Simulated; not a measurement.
# NbN, PBE +U: a self-consistent calculation at fixed positions

Program: an electronic-structure code (development build), plane waves with its own PAW datasets. The cell is a known structure type with other elements put in, at an estimated volume. It was generated, and needn't be a real material.

## Input

Lengths are in Å, energies in eV and positions fractional. Keys for the starting density, mixing and convergence are left out.

```yaml
crystal:
  lattice:
    - [0.0, 2.20342656, 2.20342656]
    - [2.20342656, 0.0, 2.20342656]
    - [2.20342656, 2.20342656, 0.0]
  atoms:
    - { symbol: Nb, position: [0.0, 0.0, 0.0], spin: 2.0 }
    - { symbol: "N", position: [0.5, 0.5, 0.5] }
kpoints:
  mp_grid: { grid: [7, 7, 7], shift: [0.0, 0.0, 0.0] }
magnetization:
  spin_polarized: true
scf:
  occupations: { method: fermi_dirac }
hamiltonian:
  pseudopotentials: { kind: paw }
  xc: pbe
  hubbard:
    projectors: all-electron-ortho-atomic
    sites: [{ species: Nb, l: d, u_eff: 3.11 }]
basis:
  ecutwfc: 420
```

## Result

- Free energy: -4934.5972 eV per cell, -2467.2986 eV per atom (its zero depends on the PAW datasets)
- Energy extrapolated to zero smearing: -4934.5831 eV per cell
- Valence electrons: 18
- k-points at the start of the run: 20
- Spin: collinear, with every site's spin moment under 0.01 μB

Electrons near each atom are the smooth valence density's integral over a sphere (radii in Å: Nb 1.40, N 1.02). The spheres may overlap, only waves up to 11 Å⁻¹ are summed, and the values aren't ionic charges.

| Atom | Electrons |
|---|---|
| Nb 1 | 11.70 |
| N 2 | 5.10 |

Eigenvalues of the Hubbard occupation matrices (spin up; spin down):

- Nb 1 4d: 0.30 0.30 0.45 0.45 0.45; 0.30 0.30 0.45 0.45 0.45

Long-wave Fourier components of the smooth valence density, as its integral over the cell times exp(-iG·r), in electrons:

| h k l | d, Å | Re | Im |
|---|---|---|---|
| 0 0 1 | 2.544 | 2.58 | 0.00 |
| 0 1 0 | 2.544 | 2.58 | 0.00 |
| 1 0 0 | 2.544 | 2.58 | 0.00 |
| 1 1 1 | 2.544 | 2.58 | 0.00 |
| 0 1 1 | 2.203 | 6.85 | 0.00 |
| 1 0 1 | 2.203 | 6.85 | 0.00 |
| 1 1 0 | 2.203 | 6.85 | 0.00 |
| 0 1 -1 | 1.558 | 3.20 | 0.00 |
| 1 0 -1 | 1.558 | 3.20 | 0.00 |
| 1 1 2 | 1.558 | 3.20 | 0.00 |
| 1 -1 0 | 1.558 | 3.20 | 0.00 |
| 1 2 1 | 1.558 | 3.20 | 0.00 |
| 2 1 1 | 1.558 | 3.20 | 0.00 |
| 0 1 2 | 1.329 | 0.43 | 0.00 |

This state isn't known to be the ground state.
